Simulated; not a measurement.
# Sr2CuO3AuCrS2, r2SCAN +U: a self-consistent calculation at fixed positions

Program: an electronic-structure code (development build), plane waves with its own PAW datasets. The cell is a stack of two films. It was generated, and needn't be a real material.

## Input

Lengths are in Å, energies in eV and positions fractional. Keys for the starting density, mixing and convergence are left out.

```yaml
crystal:
  lattice:
    - [3.511257, 0.012929, -0.007048]
    - [-0.904266, -7.073588, 0.056049]
    - [-0.013737, -0.052399, 6.838121]
  atoms:
    - { symbol: Sr, position: [0.907691, 0.576134, 0.316957] }
    - { symbol: Sr, position: [0.175295, 0.110794, 0.472528] }
    - { symbol: Cu, position: [0.585358, 0.926613, 0.130905], spin: 1.0 }
    - { symbol: O, position: [0.71412, 0.207575, 0.209356] }
    - { symbol: O, position: [0.431389, 0.649257, 0.058347] }
    - { symbol: O, position: [0.536777, 0.843483, 0.385659] }
    - { symbol: Au, position: [0.538316, 0.391174, 0.765036] }
    - { symbol: Cr, position: [0.033186, 0.891205, 0.763612], spin: 3.0 }
    - { symbol: S, position: [0.547827, 0.694188, 0.665208] }
    - { symbol: S, position: [0.550466, 0.092301, 0.863436] }
kpoints:
  mp_grid: { grid: [5, 3, 3], shift: [0.0, 0.5, 0.0] }
magnetization:
  spin_polarized: true
scf:
  occupations: { method: fermi_dirac }
hamiltonian:
  pseudopotentials: { kind: paw }
  xc: r2scan
  hubbard:
    projectors: atomic
    sites:
      - { species: Cr, l: d, u_eff: 6.48 }
      - { species: Cu, l: d, u_eff: 6.6 }
total_charge: 1
basis:
  ecutwfc: 500
```

## Result

- Free energy: -33811.8541 eV per cell, -3381.1854 eV per atom (its zero depends on the PAW datasets)
- Energy extrapolated to zero smearing: -33811.8329 eV per cell
- Valence electrons: 101
- k-points at the start of the run: 23
- Spin: collinear
- Total spin moment of the cell: about 3.1 μB

Electrons near each atom are the smooth valence density's integral over a sphere (radii in Å: Sr 1.40, Cu 1.40, O 0.95, Au 1.40, Cr 1.40, S 1.32). The spheres may overlap, only waves up to 11 Å⁻¹ are summed, and the values aren't ionic charges. The spin moments are the program's own, from other spheres that don't overlap.

| Atom | Electrons | Spin moment, μB |
|---|---|---|
| Sr 1 | 8.04 | -0.01 |
| Sr 2 | 8.14 | 0.03 |
| Cu 3 | 19.06 | -0.07 |
| O 4 | 5.48 | -0.24 |
| O 5 | 5.48 | -0.19 |
| O 6 | 5.62 | 0.03 |
| Au 7 | 17.97 | -0.05 |
| Cr 8 | 13.49 | 3.34 |
| S 9 | 5.56 | -0.22 |
| S 10 | 5.66 | -0.22 |

Long-wave Fourier components of the smooth valence density, as its integral over the cell times exp(-iG·r), in electrons:

| h k l | d, Å | Re | Im |
|---|---|---|---|
| 0 1 0 | 7.070 | 15.4 | 9.51 |
| 0 0 1 | 6.838 | 6.76 | 4.48 |
| 0 1 1 | 4.953 | 13.2 | -6.39 |
| 0 1 -1 | 4.878 | -2.55 | 13.7 |
| 0 2 0 | 3.535 | 9.38 | 17.5 |
| 1 0 0 | 3.481 | -25.3 | 12.8 |
| 0 0 2 | 3.419 | -24.5 | -6.05 |
| 1 -1 0 | 3.298 | 1.29 | -0.87 |
| 0 2 1 | 3.160 | -9.55 | 7.46 |
| 0 2 -1 | 3.121 | 20.0 | 7.81 |
| 1 0 -1 | 3.105 | -23.1 | 2.82 |
| 1 0 1 | 3.100 | -4.43 | 11.1 |
| 0 1 2 | 3.096 | 10.9 | -5.69 |
| 0 1 -2 | 3.059 | -1.98 | 11.4 |

This state isn't known to be the ground state.
